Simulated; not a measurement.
# W, PBE: a self-consistent calculation at fixed positions

Program: an electronic-structure code (development build), plane waves with its own PAW datasets. The cell is a known structure type with other elements put in, then strained and with its atoms displaced. It was generated, and needn't be a real material.

## Input

Lengths are in Å, energies in eV and positions fractional. Keys for the starting density, mixing and convergence are left out.

```yaml
crystal:
  lattice:
    - [2.529028, -0.084242, -0.045898]
    - [0.763954, 2.320548, 0.001862]
    - [0.781616, 0.575883, 2.401286]
  atoms:
    - { symbol: W, position: [0.043089, 0.085075, 0.939476] }
kpoints:
  mp_grid: { grid: [7, 8, 7], shift: [0.5, 0.0, 0.0] }
magnetization:
  spin_polarized: false
scf:
  occupations: { method: fermi_dirac }
  lower_state_search: "off"
hamiltonian:
  pseudopotentials: { kind: paw }
  xc: pbe
basis:
  ecutwfc: 420
```

## Result

- Free energy: -10383.6798 eV per cell, -10383.6798 eV per atom (its zero depends on the PAW datasets)
- Energy extrapolated to zero smearing: -10383.6707 eV per cell
- Valence electrons: 14
- k-points at the start of the run: 197
- Spin: not polarised

Electrons near each atom are the smooth valence density's integral over a sphere (radii in Å: W 1.40). The spheres may overlap, only waves up to 11 Å⁻¹ are summed, and the values aren't ionic charges.

| Atom | Electrons |
|---|---|
| W 1 | 13.27 |

Long-wave Fourier components of the smooth valence density, as its integral over the cell times exp(-iG·r), in electrons:

| h k l | d, Å | Re | Im |
|---|---|---|---|
| 0 0 1 | 2.411 | 5.12 | 2.05 |
| 1 0 0 | 2.375 | 5.17 | -1.43 |
| 0 1 0 | 2.272 | 4.26 | -2.52 |
| 0 1 1 | 1.906 | 3.44 | -0.54 |
| 1 0 1 | 1.903 | 3.46 | 0.38 |
| 1 1 0 | 1.852 | 2.24 | -2.33 |
| 1 1 1 | 1.825 | 2.81 | -1.27 |
| 1 0 -1 | 1.539 | 1.61 | -1.23 |
| 1 -1 0 | 1.490 | 1.72 | 0.47 |
| 0 1 -1 | 1.480 | 1.08 | -1.40 |
| 1 -1 -1 | 1.286 | 0.85 | -0.10 |
| 1 1 -1 | 1.263 | 0.29 | -0.71 |
| 1 -1 1 | 1.250 | 0.56 | 0.42 |
| 1 1 2 | 1.238 | 0.73 | -0.03 |

This state isn't known to be the ground state.
